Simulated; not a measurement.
# Yb2F2Zn2Rh2, PBE +U: a self-consistent calculation at fixed positions

Program: an electronic-structure code (development build), plane waves with its own PAW datasets. The cell is a known structure type with other elements put in, at an estimated volume. It was generated, and needn't be a real material.

## Input

Lengths are in Å, energies in eV and positions fractional. Keys for the starting density, mixing and convergence are left out.

```yaml
crystal:
  lattice:
    - [3.82590603, 0.0, 0.0]
    - [0.0, 3.82590603, 0.0]
    - [0.0, 0.0, 8.55174504]
  atoms:
    - { symbol: Yb, position: [0.25, 0.25, 0.3424] }
    - { symbol: Yb, position: [0.75, 0.75, 0.6576] }
    - { symbol: F, position: [0.25, 0.75, 0.5] }
    - { symbol: F, position: [0.75, 0.25, 0.5] }
    - { symbol: Zn, position: [0.25, 0.75, 0.0] }
    - { symbol: Zn, position: [0.75, 0.25, 0.0] }
    - { symbol: Rh, position: [0.75, 0.75, 0.1642] }
    - { symbol: Rh, position: [0.25, 0.25, 0.8358] }
kpoints:
  mp_grid: { grid: [5, 5, 2], shift: [0.0, 0.0, 0.0] }
magnetization:
  spin_polarized: true
scf:
  occupations: { method: fermi_dirac }
hamiltonian:
  pseudopotentials: { kind: paw }
  xc: pbe
  hubbard:
    projectors: all-electron-ortho-atomic
    sites: [{ species: Yb, l: f, u_eff: 6.9 }]
total_charge: -2
basis:
  ecutwfc: 420
```

## Result

- Free energy: -48625.6758 eV per cell, -6078.2095 eV per atom (its zero depends on the PAW datasets)
- Energy extrapolated to zero smearing: -48625.6307 eV per cell
- Valence electrons: 122
- k-points at the start of the run: 12
- Spin: collinear, with every site's spin moment under 0.01 μB

Electrons near each atom are the smooth valence density's integral over a sphere (radii in Å: Yb 1.40, F 0.96, Zn 1.40, Rh 1.40). The spheres may overlap, only waves up to 11 Å⁻¹ are summed, and the values aren't ionic charges.

| Atom | Electrons |
|---|---|
| Yb 1 | 22.35 |
| Yb 2 | 22.35 |
| F 3 | 6.79 |
| F 4 | 6.79 |
| Zn 5 | 12.09 |
| Zn 6 | 12.09 |
| Rh 7 | 16.67 |
| Rh 8 | 16.67 |

Long-wave Fourier components of the smooth valence density, as its integral over the cell times exp(-iG·r), in electrons:

| h k l | d, Å | Re | Im |
|---|---|---|---|
| 0 0 1 | 8.552 | 0.91 | 0.00 |
| 0 0 2 | 4.276 | 3.62 | 0.00 |
| 0 1 1 | 3.492 | -9.25 | 0.00 |
| 0 1 -1 | 3.492 | 9.25 | 0.00 |
| 1 0 1 | 3.492 | -9.25 | 0.00 |
| 1 0 -1 | 3.492 | 9.25 | 0.00 |
| 0 1 2 | 2.851 | 47.7 | 0.00 |
| 0 1 -2 | 2.851 | -47.7 | 0.00 |
| 1 0 2 | 2.851 | 47.7 | 0.00 |
| 1 0 -2 | 2.851 | -47.7 | 0.00 |
| 0 0 3 | 2.851 | 16.9 | 0.00 |
| 1 1 0 | 2.705 | -24.5 | 0.00 |
| 1 -1 0 | 2.705 | 24.5 | 0.00 |
| 1 1 1 | 2.579 | 12.3 | 0.00 |

This state isn't known to be the ground state.
